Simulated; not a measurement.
# Ge2Pt2La, HSE06: a self-consistent calculation at fixed positions

Program: an electronic-structure code (development build), plane waves with its own PAW datasets. The cell is a known structure type with other elements put in, then strained and with its atoms displaced. It was generated, and needn't be a real material.

## Input

Lengths are in Å, energies in eV and positions fractional. Keys for the starting density, mixing and convergence are left out.

```yaml
crystal:
  lattice:
    - [-0.103049, 4.419573, 0.021719]
    - [4.439647, -0.103049, 0.033343]
    - [2.130079, 2.133366, -5.154794]
  atoms:
    - { symbol: Ge, position: [0.380393, 0.371665, 0.259267] }
    - { symbol: Ge, position: [0.620035, 0.607245, 0.769269] }
    - { symbol: Pt, position: [0.710962, 0.282508, 0.483136] }
    - { symbol: Pt, position: [0.278087, 0.761026, 0.505134] }
    - { symbol: La, position: [0.958269, 0.989009, 0.012981] }
kpoints:
  mp_grid: { grid: [3, 3, 2], shift: [0, 0, 0] }
magnetization:
  spin_polarized: false
scf:
  occupations: { method: fermi_dirac }
hamiltonian:
  pseudopotentials: { kind: paw }
  xc: hse06
basis:
  ecutwfc: 420
```

## Result

The hybrid ran on the mesh above. Its free energy and density were then corrected to a 5×5×4 mesh, by adding the change that a PBE run showed between the two meshes.

- Free energy: -39901.0371 eV per cell, -7980.2074 eV per atom (its zero depends on the PAW datasets)
- Valence electrons: 75
- k-points at the start of the run: 10
- Spin: not polarised

Electrons near each atom are the smooth valence density's integral over a sphere (radii in Å: Ge 1.40, Pt 1.40, La 1.40). The spheres may overlap, only waves up to 11 Å⁻¹ are summed, and the values aren't ionic charges.

| Atom | Electrons |
|---|---|
| Ge 1 | 13.36 |
| Ge 2 | 13.10 |
| Pt 3 | 17.14 |
| Pt 4 | 17.11 |
| La 5 | 8.11 |

Long-wave Fourier components of the smooth valence density, as its integral over the cell times exp(-iG·r), in electrons:

| h k l | d, Å | Re | Im |
|---|---|---|---|
| 0 0 1 | 5.182 | -21.9 | -1.79 |
| 0 1 0 | 4.101 | -12.3 | -0.40 |
| 1 0 0 | 4.077 | -16.2 | 1.42 |
| 0 1 1 | 4.056 | -9.65 | 0.29 |
| 1 0 1 | 4.048 | -2.31 | 3.05 |
| 1 -1 0 | 3.205 | 2.36 | -4.33 |
| 1 1 1 | 3.059 | 1.68 | 1.93 |
| 0 1 -1 | 2.746 | 17.7 | 1.87 |
| 1 0 -1 | 2.734 | 17.9 | 2.17 |
| 1 -1 1 | 2.730 | 22.3 | 4.12 |
| 1 -1 -1 | 2.721 | 22.6 | 3.49 |
| 1 0 2 | 2.707 | 8.69 | -2.66 |
| 0 1 2 | 2.705 | 17.1 | -1.81 |
| 1 1 0 | 2.655 | 23.2 | -0.86 |

This state isn't known to be the ground state.
